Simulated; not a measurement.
# S, HSE06: a self-consistent calculation at fixed positions

Program: an electronic-structure code (development build), plane waves with its own PAW datasets. The cell is a known structure type with other elements put in, at an estimated volume. It was generated, and needn't be a real material.

## Input

Lengths are in Å, energies in eV and positions fractional. Keys for the starting density, mixing and convergence are left out.

```yaml
crystal:
  lattice:
    - [-1.883436, 1.883436, 1.550727]
    - [1.883436, -1.883436, 1.550727]
    - [1.883436, 1.883436, -1.550727]
  atoms:
    - { symbol: S, position: [0.0, 0.0, 0.0] }
kpoints:
  mp_grid: { grid: [5, 5, 4], shift: [0, 0, 0] }
magnetization:
  spin_polarized: false
scf:
  occupations: { method: methfessel_paxton, width: 0.211 }
hamiltonian:
  pseudopotentials: { kind: paw }
  xc: hse06
basis:
  ecutwfc: 420
```

## Result

The hybrid ran on the mesh above. Its free energy and density were then corrected to a 7×7×7 mesh, by adding the change that a PBE run showed between the two meshes.

- Free energy: -900.4853 eV per cell, -900.4853 eV per atom (its zero depends on the PAW datasets)
- Valence electrons: 6
- k-points at the start of the run: 33
- Spin: not polarised

Electrons near each atom are the smooth valence density's integral over a sphere (radii in Å: S 1.32). The spheres may overlap, only waves up to 11 Å⁻¹ are summed, and the values aren't ionic charges.

| Atom | Electrons |
|---|---|
| S 1 | 4.71 |

Long-wave Fourier components of the smooth valence density, as its integral over the cell times exp(-iG·r), in electrons:

| h k l | d, Å | Re | Im |
|---|---|---|---|
| 0 0 1 | 2.664 | 1.90 | 0.00 |
| 1 -1 0 | 2.664 | 1.90 | 0.00 |
| 0 1 -1 | 2.394 | 1.45 | 0.00 |
| 1 0 0 | 2.394 | 1.45 | 0.00 |
| 1 0 -1 | 2.394 | 1.45 | 0.00 |
| 0 1 0 | 2.394 | 1.45 | 0.00 |
| 1 -1 1 | 1.883 | 0.53 | 0.00 |
| 1 -1 -1 | 1.883 | 0.53 | 0.00 |
| 1 1 -1 | 1.551 | 0.09 | 0.00 |
| 1 1 0 | 1.340 | -0.10 | 0.00 |
| 1 1 -2 | 1.340 | -0.10 | 0.00 |
| 2 0 -1 | 1.340 | -0.10 | 0.00 |
| 0 2 -1 | 1.340 | -0.10 | 0.00 |
| 0 0 2 | 1.332 | -0.11 | 0.00 |

This state isn't known to be the ground state.
